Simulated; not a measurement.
# GaBaGeH, PBE: a self-consistent calculation at fixed positions

Program: an electronic-structure code (development build), plane waves with its own PAW datasets. The cell is disordered. It was generated, and needn't be a real material.

## Input

Lengths are in Å, energies in eV and positions fractional. Keys for the starting density, mixing and convergence are left out.

```yaml
crystal:
  lattice:
    - [5.722458, -0.169481, 0.565375]
    - [-0.444958, 4.208579, -0.066317]
    - [-0.46737, -0.310051, 3.889728]
  atoms:
    - { symbol: Ga, position: [0.845211, 0.274435, 0.418352] }
    - { symbol: Ba, position: [0.492035, 0.57728, 0.950161] }
    - { symbol: Ge, position: [0.036407, 0.838774, 0.68894] }
    - { symbol: H, position: [0.887726, 0.246625, 0.917975] }
kpoints:
  mp_grid: { grid: [3, 4, 5], shift: [0.0, 0.5, 0.0] }
magnetization:
  spin_polarized: false
scf:
  occupations: { method: fermi_dirac, width: 0.0523 }
  lower_state_search: "off"
hamiltonian:
  pseudopotentials: { kind: paw }
  xc: pbe
basis:
  ecutwfc: 420
```

## Result

- Free energy: -14043.2953 eV per cell, -3510.8238 eV per atom (its zero depends on the PAW datasets)
- Energy extrapolated to zero smearing: -14043.2846 eV per cell
- Valence electrons: 38
- k-points at the start of the run: 30
- Spin: not polarised

Electrons near each atom are the smooth valence density's integral over a sphere (radii in Å: Ga 1.40, Ba 1.40, Ge 1.40, H 0.66). The spheres may overlap, only waves up to 11 Å⁻¹ are summed, and the values aren't ionic charges.

| Atom | Electrons |
|---|---|
| Ga 1 | 12.03 |
| Ba 2 | 7.41 |
| Ge 3 | 12.77 |
| H 4 | 0.59 |

Long-wave Fourier components of the smooth valence density, as its integral over the cell times exp(-iG·r), in electrons:

| h k l | d, Å | Re | Im |
|---|---|---|---|
| 1 0 0 | 5.697 | 12.2 | 6.97 |
| 0 1 0 | 4.178 | -0.40 | 0.89 |
| 0 0 1 | 3.915 | -7.67 | 7.09 |
| 1 -1 0 | 3.615 | -2.17 | -3.04 |
| 1 0 -1 | 3.273 | -17.5 | -11.4 |
| 1 0 1 | 3.182 | -5.51 | -0.19 |
| 1 1 0 | 3.168 | 17.8 | -1.48 |
| 0 1 -1 | 2.986 | 8.59 | 1.25 |
| 2 0 0 | 2.849 | 8.14 | 4.88 |
| 0 1 1 | 2.743 | -14.6 | 9.63 |
| 1 -1 1 | 2.731 | 16.7 | 8.90 |
| 1 -1 -1 | 2.587 | -1.67 | -5.13 |
| 1 1 -1 | 2.567 | 2.87 | -2.40 |
| 2 -1 0 | 2.520 | -8.60 | -13.8 |

This state isn't known to be the ground state.
